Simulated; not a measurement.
# MoCu2S4, a composed functional: a self-consistent calculation at fixed positions

Program: an electronic-structure code (development build), plane waves with its own PAW datasets. The cell is a known structure type with other elements put in, at an estimated volume. It was generated, and needn't be a real material.

## Input

Lengths are in Å, energies in eV and positions fractional. Keys for the starting density, mixing and convergence are left out.

```yaml
crystal:
  lattice:
    - [0.0, 5.418101, 0.0]
    - [5.418101, 0.0, 0.0]
    - [2.70905, 2.70905, -5.010142]
  atoms:
    - { symbol: Mo, position: [0.0, 0.0, 0.0] }
    - { symbol: Cu, position: [0.0, 0.5, 0.0] }
    - { symbol: Cu, position: [0.5, 0.0, 0.0] }
    - { symbol: S, position: [0.357, 0.357, 0.7622] }
    - { symbol: S, position: [0.643, 0.1192, 0.2378] }
    - { symbol: S, position: [0.8808, 0.8808, 0.7622] }
    - { symbol: S, position: [0.1192, 0.643, 0.2378] }
kpoints:
  mp_grid: { grid: [4, 4, 4], shift: [0.0, 0.0, 0.5] }
magnetization:
  spin_polarized: false
scf:
  occupations: { method: gaussian, width: 0.0834 }
  lower_state_search: "off"
hamiltonian:
  pseudopotentials: { kind: paw }
  xc: { exchange: r2scan, correlation: pbe }
basis:
  ecutwfc: 500
```

## Result

- Free energy: -21855.3775 eV per cell, -3122.1968 eV per atom (its zero depends on the PAW datasets)
- Energy extrapolated to zero smearing: -21855.3775 eV per cell
- Valence electrons: 76
- k-points at the start of the run: 11
- Spin: not polarised

Electrons near each atom are the smooth valence density's integral over a sphere (radii in Å: Mo 1.40, Cu 1.40, S 1.32). The spheres may overlap, only waves up to 11 Å⁻¹ are summed, and the values aren't ionic charges.

| Atom | Electrons |
|---|---|
| Mo 1 | 13.36 |
| Cu 2 | 18.97 |
| Cu 3 | 18.97 |
| S 4 | 5.58 |
| S 5 | 5.58 |
| S 6 | 5.58 |
| S 7 | 5.58 |

Long-wave Fourier components of the smooth valence density, as its integral over the cell times exp(-iG·r), in electrons:

| h k l | d, Å | Re | Im |
|---|---|---|---|
| 0 0 1 | 5.010 | 46.3 | 0.00 |
| 0 1 1 | 4.766 | 11.6 | 0.00 |
| 1 0 1 | 4.766 | 11.6 | 0.00 |
| 0 1 0 | 4.766 | 11.6 | 0.00 |
| 1 0 0 | 4.766 | 11.6 | 0.00 |
| 1 1 1 | 3.831 | -22.3 | 0.00 |
| 1 -1 0 | 3.831 | -22.3 | 0.00 |
| 1 1 2 | 3.043 | -21.5 | -10.6 |
| 1 1 0 | 3.043 | -21.5 | 10.6 |
| 1 -1 1 | 3.043 | -21.5 | 10.6 |
| 1 -1 -1 | 3.043 | -21.5 | -10.6 |
| 0 1 2 | 2.843 | 6.71 | 0.00 |
| 0 1 -1 | 2.843 | 6.71 | 0.00 |
| 1 0 2 | 2.843 | 6.71 | 0.00 |

This state isn't known to be the ground state.
